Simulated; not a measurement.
# Ni4Mn2Sb2, PBE: a self-consistent calculation at fixed positions

Program: an electronic-structure code (development build), plane waves with its own PAW datasets. The cell is strained, with displaced atoms. It was generated, and needn't be a real material.

## Input

Lengths are in Å, energies in eV and positions fractional. Keys for the starting density, mixing and convergence are left out.

```yaml
crystal:
  lattice:
    - [-2.99084, 0.003686, 2.987273]
    - [2.979641, 0.01304, 2.976074]
    - [0.009355, 5.974216, 0.016726]
  atoms:
    - { symbol: Ni, position: [0.953209, 0.527597, 0.225415] }
    - { symbol: Ni, position: [0.502939, 0.054878, 0.683699] }
    - { symbol: Ni, position: [0.991217, 0.50293, 0.705613] }
    - { symbol: Ni, position: [0.418772, 0.9822, 0.198356] }
    - { symbol: Mn, position: [0.046816, 0.934989, 0.513068] }
    - { symbol: Mn, position: [0.450787, 0.517396, 0.063156] }
    - { symbol: Sb, position: [0.022548, 0.055319, 0.970483] }
    - { symbol: Sb, position: [0.523987, 0.540019, 0.572089] }
kpoints:
  mp_grid: { grid: [4, 4, 3], shift: [0.5, 0.5, 0.0] }
magnetization:
  spin_polarized: false
scf:
  occupations: { method: fermi_dirac }
  lower_state_search: "off"
hamiltonian:
  pseudopotentials: { kind: paw }
  xc: pbe
basis:
  ecutwfc: 420
```

## Result

- Free energy: -44119.3629 eV per cell, -5514.9204 eV per atom (its zero depends on the PAW datasets)
- Energy extrapolated to zero smearing: -44119.1423 eV per cell
- Valence electrons: 132
- k-points at the start of the run: 24
- Spin: not polarised

Electrons near each atom are the smooth valence density's integral over a sphere (radii in Å: Ni 1.38, Mn 1.40, Sb 1.40). The spheres may overlap, only waves up to 11 Å⁻¹ are summed, and the values aren't ionic charges.

| Atom | Electrons |
|---|---|
| Ni 1 | 17.91 |
| Ni 2 | 18.47 |
| Ni 3 | 18.53 |
| Ni 4 | 18.24 |
| Mn 5 | 14.98 |
| Mn 6 | 14.90 |
| Sb 7 | 13.52 |
| Sb 8 | 13.92 |

Long-wave Fourier components of the smooth valence density, as the integral over the cell of the density times exp(-iG·r), in electrons:

| h k l | d, Å | Re | Im |
|---|---|---|---|
| 0 0 1 | 5.974 | -3.42 | 2.83 |
| 1 0 0 | 4.227 | 1.37 | -9.20 |
| 0 1 0 | 4.211 | -2.04 | 4.67 |
| 1 0 1 | 3.454 | -7.40 | -3.03 |
| 0 1 1 | 3.452 | 5.76 | -4.30 |
| 1 0 -1 | 3.448 | 2.72 | -6.08 |
| 0 1 -1 | 3.432 | -9.97 | -7.75 |
| 0 0 2 | 2.987 | -13.2 | -42.8 |
| 1 -1 0 | 2.985 | -16.4 | -16.7 |
| 1 1 0 | 2.982 | -14.5 | -9.59 |
| 1 1 1 | 2.674 | -7.05 | -3.83 |
| 1 -1 -1 | 2.674 | 8.67 | 9.05 |
| 1 -1 1 | 2.667 | -0.06 | 11.4 |
| 1 1 -1 | 2.662 | 12.2 | -5.35 |

This state isn't known to be the ground state. Spin polarisation was switched off, and a magnetic state may lie much lower.
